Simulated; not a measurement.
# TmN, r2SCAN: a self-consistent calculation at fixed positions

Program: an electronic-structure code (development build), plane waves with its own PAW datasets. The cell is a known structure type with other elements put in, then strained and with its atoms displaced. It was generated, and needn't be a real material.

## Input

Lengths are in Å, energies in eV and positions fractional. Keys for the starting density, mixing and convergence are left out.

```yaml
crystal:
  lattice:
    - [-0.002493, 2.429852, 2.422994]
    - [2.412742, -0.022293, 2.442794]
    - [2.418924, 2.455833, -0.028475]
  atoms:
    - { symbol: Tm, position: [0.993692, 0.996311, 0.994893] }
    - { symbol: "N", position: [0.481926, 0.514345, 0.510939] }
kpoints:
  mp_grid: { grid: [6, 6, 6], shift: [0.5, 0.0, 0.5] }
magnetization:
  spin_polarized: true
scf:
  occupations: { method: fermi_dirac }
hamiltonian:
  pseudopotentials: { kind: paw }
  xc: r2scan
basis:
  ecutwfc: 500
```

## Result

- Free energy: -13311.3338 eV per cell, -6655.6669 eV per atom (its zero depends on the PAW datasets)
- Energy extrapolated to zero smearing: -13311.3300 eV per cell
- Valence electrons: 28
- k-points at the start of the run: 108
- Spin: collinear
- Total spin moment of the cell: about 2.0 μB

Electrons near each atom are the smooth valence density's integral over a sphere (radii in Å: Tm 1.40, N 1.02). The spheres may overlap, only waves up to 11 Å⁻¹ are summed, and the values aren't ionic charges. The spin moments are the program's own, from other spheres that don't overlap.

| Atom | Electrons | Spin moment, μB |
|---|---|---|
| Tm 1 | 20.82 | 1.93 |
| N 2 | 4.84 | 0.03 |

Long-wave Fourier components of the smooth valence density, as its integral over the cell times exp(-iG·r), in electrons:

| h k l | d, Å | Re | Im |
|---|---|---|---|
| 0 0 1 | 2.840 | 11.7 | 0.72 |
| 0 1 0 | 2.830 | 11.7 | 0.66 |
| 1 0 0 | 2.800 | 11.7 | 0.21 |
| 1 1 1 | 2.796 | 11.6 | 1.57 |
| 1 0 1 | 2.454 | 16.5 | 1.11 |
| 1 1 0 | 2.447 | 16.5 | 0.92 |
| 0 1 1 | 2.417 | 16.3 | 0.28 |
| 0 1 -1 | 1.750 | 11.4 | -0.12 |
| 1 1 2 | 1.723 | 11.1 | 1.06 |
| 1 0 -1 | 1.723 | 11.1 | 0.34 |
| 1 -1 0 | 1.721 | 11.1 | 0.46 |
| 1 2 1 | 1.716 | 11.0 | 0.94 |
| 2 1 1 | 1.716 | 11.0 | 1.39 |
| 1 0 2 | 1.486 | 6.98 | 0.84 |

This state isn't known to be the ground state. An open f shell has many self-consistent states, and a run often ends in a higher one.
